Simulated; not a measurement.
# GaNa, PBE: a self-consistent calculation at fixed positions

Program: an electronic-structure code (development build), plane waves with its own PAW datasets. The cell is a known structure type with other elements put in, at an estimated volume. It was generated, and needn't be a real material.

## Input

Lengths are in Å, energies in eV and positions fractional. Keys for the starting density, mixing and convergence are left out.

```yaml
crystal:
  lattice:
    - [3.271958, 0.0, 0.0]
    - [0.0, 3.271958, 0.0]
    - [0.0, 0.0, 3.271958]
  atoms:
    - { symbol: Ga, position: [0.0, 0.0, 0.0] }
    - { symbol: Na, position: [0.5, 0.5, 0.5] }
kpoints:
  mp_grid: { grid: [6, 6, 6], shift: [0.0, 0.0, 0.0] }
magnetization:
  spin_polarized: false
scf:
  occupations: { method: gaussian, width: 0.2453 }
  lower_state_search: "off"
hamiltonian:
  pseudopotentials: { kind: paw }
  xc: pbe
basis:
  ecutwfc: 420
```

## Result

- Free energy: -5268.9757 eV per cell, -2634.4879 eV per atom (its zero depends on the PAW datasets)
- Energy extrapolated to zero smearing: -5268.9629 eV per cell
- Valence electrons: 22
- k-points at the start of the run: 20
- Spin: not polarised

Electrons near each atom are the smooth valence density's integral over a sphere (radii in Å: Ga 1.40, Na 1.40). The spheres may overlap, only waves up to 11 Å⁻¹ are summed, and the values aren't ionic charges.

| Atom | Electrons |
|---|---|
| Ga 1 | 11.82 |
| Na 2 | 8.61 |

Long-wave Fourier components of the smooth valence density, as its integral over the cell times exp(-iG·r), in electrons:

| h k l | d, Å | Re | Im |
|---|---|---|---|
| 0 0 1 | 3.272 | 2.61 | 0.00 |
| 0 1 0 | 3.272 | 2.61 | 0.00 |
| 1 0 0 | 3.272 | 2.61 | 0.00 |
| 0 1 1 | 2.314 | 13.5 | 0.00 |
| 0 1 -1 | 2.314 | 13.5 | 0.00 |
| 1 0 1 | 2.314 | 13.5 | 0.00 |
| 1 0 -1 | 2.314 | 13.5 | 0.00 |
| 1 1 0 | 2.314 | 13.5 | 0.00 |
| 1 -1 0 | 2.314 | 13.5 | 0.00 |
| 1 1 1 | 1.889 | 1.50 | 0.00 |
| 1 1 -1 | 1.889 | 1.50 | 0.00 |
| 1 -1 1 | 1.889 | 1.50 | 0.00 |
| 1 -1 -1 | 1.889 | 1.50 | 0.00 |
| 0 0 2 | 1.636 | 10.3 | 0.00 |

This state isn't known to be the ground state.
